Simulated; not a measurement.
# Ho4Ru4, a composed functional +U: a self-consistent calculation at fixed positions

Program: an electronic-structure code (development build), plane waves with its own PAW datasets. The cell is a known structure type with other elements put in, then strained and with its atoms displaced. It was generated, and needn't be a real material.

## Input

Lengths are in Å, energies in eV and positions fractional. Keys for the starting density, mixing and convergence are left out.

```yaml
crystal:
  lattice:
    - [7.71917, -0.214243, 0.082168]
    - [-0.120597, 4.534567, -0.069282]
    - [0.062657, -0.093856, 5.885498]
  atoms:
    - { symbol: Ho, position: [0.178343, 0.230638, 0.154236] }
    - { symbol: Ho, position: [0.359792, 0.773504, 0.70226] }
    - { symbol: Ho, position: [0.664716, 0.264743, 0.314828] }
    - { symbol: Ho, position: [0.851501, 0.765395, 0.81021] }
    - { symbol: Ru, position: [0.034586, 0.293615, 0.615093] }
    - { symbol: Ru, position: [0.469832, 0.732429, 0.120823] }
    - { symbol: Ru, position: [0.549854, 0.258802, 0.895589] }
    - { symbol: Ru, position: [0.96767, 0.698908, 0.380357] }
kpoints:
  mp_grid: { grid: [3, 4, 3], shift: [0.0, 0.0, 0.0] }
magnetization:
  spin_polarized: false
scf:
  occupations: { method: cold, width: 0.0325 }
hamiltonian:
  pseudopotentials: { kind: paw }
  xc: { exchange: { slater: 0.88, b88: 0.12 }, correlation: vwn5 }
  hubbard:
    projectors: all-electron-ortho-atomic
    sites: [{ species: Ho, l: f, u_eff: 7.18 }]
basis:
  ecutwfc: 420
```

## Result

- Free energy: -67659.9474 eV per cell, -8457.4934 eV per atom (its zero depends on the PAW datasets)
- Energy extrapolated to zero smearing: -67659.9468 eV per cell
- Valence electrons: 148
- k-points at the start of the run: 19
- Spin: not polarised

Electrons near each atom are the smooth valence density's integral over a sphere (radii in Å: Ho 1.40, Ru 1.40). The spheres may overlap, only waves up to 11 Å⁻¹ are summed, and the values aren't ionic charges.

| Atom | Electrons |
|---|---|
| Ho 1 | 18.83 |
| Ho 2 | 18.92 |
| Ho 3 | 18.92 |
| Ho 4 | 18.92 |
| Ru 5 | 15.06 |
| Ru 6 | 15.09 |
| Ru 7 | 15.11 |
| Ru 8 | 15.08 |

Eigenvalues of the Hubbard occupation matrices (for one spin):

- Ho 1 4f: 0.00 0.20 1.00 1.00 1.00 1.00 1.00
- Ho 2 4f: 0.01 0.19 1.00 1.00 1.00 1.00 1.00
- Ho 3 4f: 0.01 0.18 1.00 1.00 1.00 1.00 1.00
- Ho 4 4f: 0.01 0.19 1.00 1.00 1.00 1.00 1.00

Long-wave Fourier components of the smooth valence density, as its integral over the cell times exp(-iG·r), in electrons:

| h k l | d, Å | Re | Im |
|---|---|---|---|
| 1 0 0 | 7.710 | -1.92 | 1.41 |
| 0 0 1 | 5.883 | 5.00 | 1.22 |
| 1 0 1 | 4.723 | -23.1 | -2.08 |
| 1 0 -1 | 4.632 | -23.3 | -5.86 |
| 0 1 0 | 4.528 | -5.07 | -0.30 |
| 1 -1 0 | 3.999 | -3.95 | -3.79 |
| 2 0 0 | 3.855 | 16.8 | 1.56 |
| 1 1 0 | 3.816 | -3.89 | -3.32 |
| 0 1 -1 | 3.642 | 30.5 | -6.05 |
| 0 1 1 | 3.537 | -20.4 | 2.25 |
| 1 -1 1 | 3.366 | 14.3 | -1.10 |
| 2 0 1 | 3.254 | -38.2 | 3.16 |
| 1 -1 -1 | 3.252 | 23.6 | 1.84 |
| 1 1 -1 | 3.224 | -5.81 | 2.82 |

This state isn't known to be the ground state.
